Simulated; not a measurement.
# Si6Ag3, a composed functional: a self-consistent calculation at fixed positions

Program: an electronic-structure code (development build), plane waves with its own PAW datasets. The cell is a known structure type with other elements put in, at an estimated volume. It was generated, and needn't be a real material.

## Input

Lengths are in Å, energies in eV and positions fractional. Keys for the starting density, mixing and convergence are left out.

```yaml
crystal:
  lattice:
    - [4.919329, 0.0, 0.0]
    - [-2.459664, 4.260264, 0.0]
    - [0.0, 0.0, 6.752869]
  atoms:
    - { symbol: Si, position: [0.167, 0.334, 0.5] }
    - { symbol: Si, position: [0.833, 0.167, 0.83333] }
    - { symbol: Si, position: [0.666, 0.833, 0.16667] }
    - { symbol: Si, position: [0.833, 0.666, 0.5] }
    - { symbol: Si, position: [0.167, 0.833, 0.83333] }
    - { symbol: Si, position: [0.334, 0.167, 0.16667] }
    - { symbol: Ag, position: [0.5, 0.0, 0.5] }
    - { symbol: Ag, position: [0.5, 0.5, 0.83333] }
    - { symbol: Ag, position: [0.0, 0.5, 0.16667] }
kpoints:
  mp_grid: { grid: [3, 3, 2], shift: [0, 0, 0] }
magnetization:
  spin_polarized: false
scf:
  occupations: { method: gaussian, width: 0.1408 }
hamiltonian:
  pseudopotentials: { kind: paw }
  xc: { exchange: pbe, correlation: pbe, exx: { coeff: 0.243 } }
basis:
  ecutwfc: 420
```

## Result

The hybrid ran on the mesh above. Its free energy and density were then corrected to a 4×4×3 mesh, by adding the change that a PBE run showed between the two meshes.

- Free energy: -26591.8739 eV per cell, -2954.6527 eV per atom (its zero depends on the PAW datasets)
- Valence electrons: 81
- k-points at the start of the run: 6
- Spin: not polarised

Electrons near each atom are the smooth valence density's integral over a sphere (radii in Å: Si 1.40, Ag 1.40). The spheres may overlap, only waves up to 11 Å⁻¹ are summed, and the values aren't ionic charges.

| Atom | Electrons |
|---|---|
| Si 1 | 3.23 |
| Si 2 | 3.23 |
| Si 3 | 3.23 |
| Si 4 | 3.23 |
| Si 5 | 3.23 |
| Si 6 | 3.23 |
| Ag 7 | 18.28 |
| Ag 8 | 18.29 |
| Ag 9 | 18.29 |

Long-wave Fourier components of the smooth valence density, as its integral over the cell times exp(-iG·r), in electrons:

| h k l | d, Å | Re | Im |
|---|---|---|---|
| 0 1 0 | 4.260 | -13.2 | 0.00 |
| 1 0 0 | 4.260 | -13.2 | 0.00 |
| 1 -1 0 | 4.260 | -13.2 | 0.00 |
| 0 1 1 | 3.603 | -25.1 | 0.00 |
| 0 1 -1 | 3.603 | -25.1 | 0.00 |
| 1 0 1 | 3.603 | 12.5 | -21.7 |
| 1 0 -1 | 3.603 | 12.5 | 21.7 |
| 1 -1 1 | 3.603 | 12.5 | 21.7 |
| 1 -1 -1 | 3.603 | 12.5 | -21.7 |
| 0 1 2 | 2.646 | 21.6 | 0.00 |
| 0 1 -2 | 2.646 | 21.6 | 0.00 |
| 1 0 2 | 2.646 | -10.8 | -18.7 |
| 1 0 -2 | 2.646 | -10.8 | 18.7 |
| 1 -1 2 | 2.646 | -10.8 | 18.7 |

This state isn't known to be the ground state.
